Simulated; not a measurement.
# SrN2C, HSE06: a self-consistent calculation at fixed positions

Program: an electronic-structure code (development build), plane waves with its own PAW datasets. The cell is strained, with displaced atoms. It was generated, and needn't be a real material.

## Input

Lengths are in Å, energies in eV and positions fractional. Keys for the starting density, mixing and convergence are left out.

```yaml
crystal:
  lattice:
    - [1.889337, 3.241007, 0.008563]
    - [-1.975931, 3.291002, -0.059491]
    - [-1.861264, 1.076591, 4.968853]
  atoms:
    - { symbol: Sr, position: [0.502167, 0.974553, 0.514942] }
    - { symbol: "N", position: [0.058329, 0.83995, 0.212158] }
    - { symbol: "N", position: [0.929737, 0.168128, 0.751329] }
    - { symbol: C, position: [0.013198, 0.03225, 0.992914] }
kpoints:
  mp_grid: { grid: [4, 4, 2], shift: [0, 0, 0] }
magnetization:
  spin_polarized: false
scf:
  occupations: { method: gaussian, width: 0.05 }
hamiltonian:
  pseudopotentials: { kind: paw }
  xc: hse06
basis:
  ecutwfc: 420
```

## Result

The hybrid ran on the mesh above. Its free energy and density were then corrected to a 6×6×4 mesh, by adding the change that a PBE run showed between the two meshes.

- Free energy: -4568.0283 eV per cell, -1142.0071 eV per atom (its zero depends on the PAW datasets)
- Valence electrons: 24
- k-points at the start of the run: 20
- Spin: not polarised

Electrons near each atom are the smooth valence density's integral over a sphere (radii in Å: Sr 1.40, N 1.02, C 1.06). The spheres may overlap, only waves up to 11 Å⁻¹ are summed, and the values aren't ionic charges.

| Atom | Electrons |
|---|---|
| Sr 1 | 8.11 |
| N 2 | 5.58 |
| N 3 | 5.47 |
| C 4 | 5.70 |

Long-wave Fourier components of the smooth valence density, as the integral over the cell of the density times exp(-iG·r), in electrons:

| h k l | d, Å | Re | Im |
|---|---|---|---|
| 0 0 1 | 5.009 | -3.01 | 0.97 |
| 0 1 1 | 3.256 | 4.09 | -0.08 |
| 1 0 0 | 3.226 | 4.14 | 0.14 |
| 1 1 0 | 3.200 | 3.26 | -1.30 |
| 0 1 0 | 3.113 | 10.7 | 0.23 |
| 1 0 -1 | 2.988 | 10.3 | -0.19 |
| 1 1 1 | 2.979 | 11.5 | 0.37 |
| 0 0 2 | 2.504 | -0.40 | -1.90 |
| 1 0 1 | 2.501 | 3.68 | -0.70 |
| 1 1 -1 | 2.482 | 2.28 | 0.65 |
| 0 1 2 | 2.460 | 3.52 | -0.60 |
| 0 1 -1 | 2.284 | -5.77 | -0.51 |
| 1 1 2 | 2.195 | -4.72 | -0.90 |
| 1 0 -2 | 2.194 | -5.42 | 0.07 |

This state isn't known to be the ground state.
